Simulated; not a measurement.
# La2Al2O6, a composed functional: a self-consistent calculation at fixed positions

Program: an electronic-structure code (development build), plane waves with its own PAW datasets. The cell is strained, with displaced atoms. It was generated, and needn't be a real material.

## Input

Lengths are in Å, energies in eV and positions fractional. Keys for the starting density, mixing and convergence are left out.

```yaml
crystal:
  lattice:
    - [2.663852, 1.543619, 4.312925]
    - [-2.664789, 1.518502, 4.32241]
    - [-0.022221, -3.04906, 4.313035]
  atoms:
    - { symbol: La, position: [0.243208, 0.275776, 0.253294] }
    - { symbol: La, position: [0.778837, 0.736632, 0.730529] }
    - { symbol: Al, position: [0.005902, 0.022171, 0.994941] }
    - { symbol: Al, position: [0.521036, 0.495181, 0.501083] }
    - { symbol: O, position: [0.784321, 0.702198, 0.244817] }
    - { symbol: O, position: [0.253924, 0.795208, 0.699214] }
    - { symbol: O, position: [0.738024, 0.237924, 0.769689] }
    - { symbol: O, position: [0.23759, 0.266063, 0.750177] }
    - { symbol: O, position: [0.757127, 0.201025, 0.29303] }
    - { symbol: O, position: [0.280869, 0.761866, 0.209314] }
kpoints:
  mp_grid: { grid: [4, 4, 4], shift: [0.5, 0.5, 0.0] }
magnetization:
  spin_polarized: false
scf:
  occupations: { method: fermi_dirac, width: 0.0368 }
  lower_state_search: "off"
hamiltonian:
  pseudopotentials: { kind: paw }
  xc: { exchange: { slater: 0.54, b88: 0.46 }, correlation: lda }
basis:
  ecutwfc: 420
```

## Result

- Free energy: -16865.3139 eV per cell, -1686.5314 eV per atom (its zero depends on the PAW datasets)
- Energy extrapolated to zero smearing: -16865.3139 eV per cell
- Valence electrons: 64
- k-points at the start of the run: 32
- Spin: not polarised

Electrons near each atom are the smooth valence density's integral over a sphere (radii in Å: La 1.40, Al 1.40, O 0.95). The spheres may overlap, only waves up to 11 Å⁻¹ are summed, and the values aren't ionic charges.

| Atom | Electrons |
|---|---|
| La 1 | 8.29 |
| La 2 | 8.28 |
| Al 3 | 4.36 |
| Al 4 | 4.30 |
| O 5 | 5.85 |
| O 6 | 5.81 |
| O 7 | 5.86 |
| O 8 | 5.86 |
| O 9 | 5.86 |
| O 10 | 5.82 |

Long-wave Fourier components of the smooth valence density, as the integral over the cell of the density times exp(-iG·r), in electrons:

| h k l | d, Å | Re | Im |
|---|---|---|---|
| 1 0 0 | 4.353 | 1.70 | -0.04 |
| 0 1 0 | 4.329 | 0.21 | -0.29 |
| 1 1 1 | 4.316 | -0.01 | -0.13 |
| 0 0 1 | 4.315 | -1.84 | 0.05 |
| 0 1 1 | 3.767 | 0.79 | 1.24 |
| 1 1 0 | 3.743 | 0.40 | -0.22 |
| 1 0 1 | 3.736 | 0.43 | -0.65 |
| 1 -1 0 | 2.664 | -1.77 | -0.66 |
| 1 0 -1 | 2.660 | -1.57 | -0.66 |
| 1 2 1 | 2.650 | -0.91 | -1.98 |
| 2 1 1 | 2.649 | -1.40 | -0.64 |
| 1 1 2 | 2.641 | -1.05 | -0.42 |
| 0 1 -1 | 2.638 | -2.46 | -0.87 |
| 1 -1 -1 | 2.277 | -0.65 | -0.11 |

This state isn't known to be the ground state.
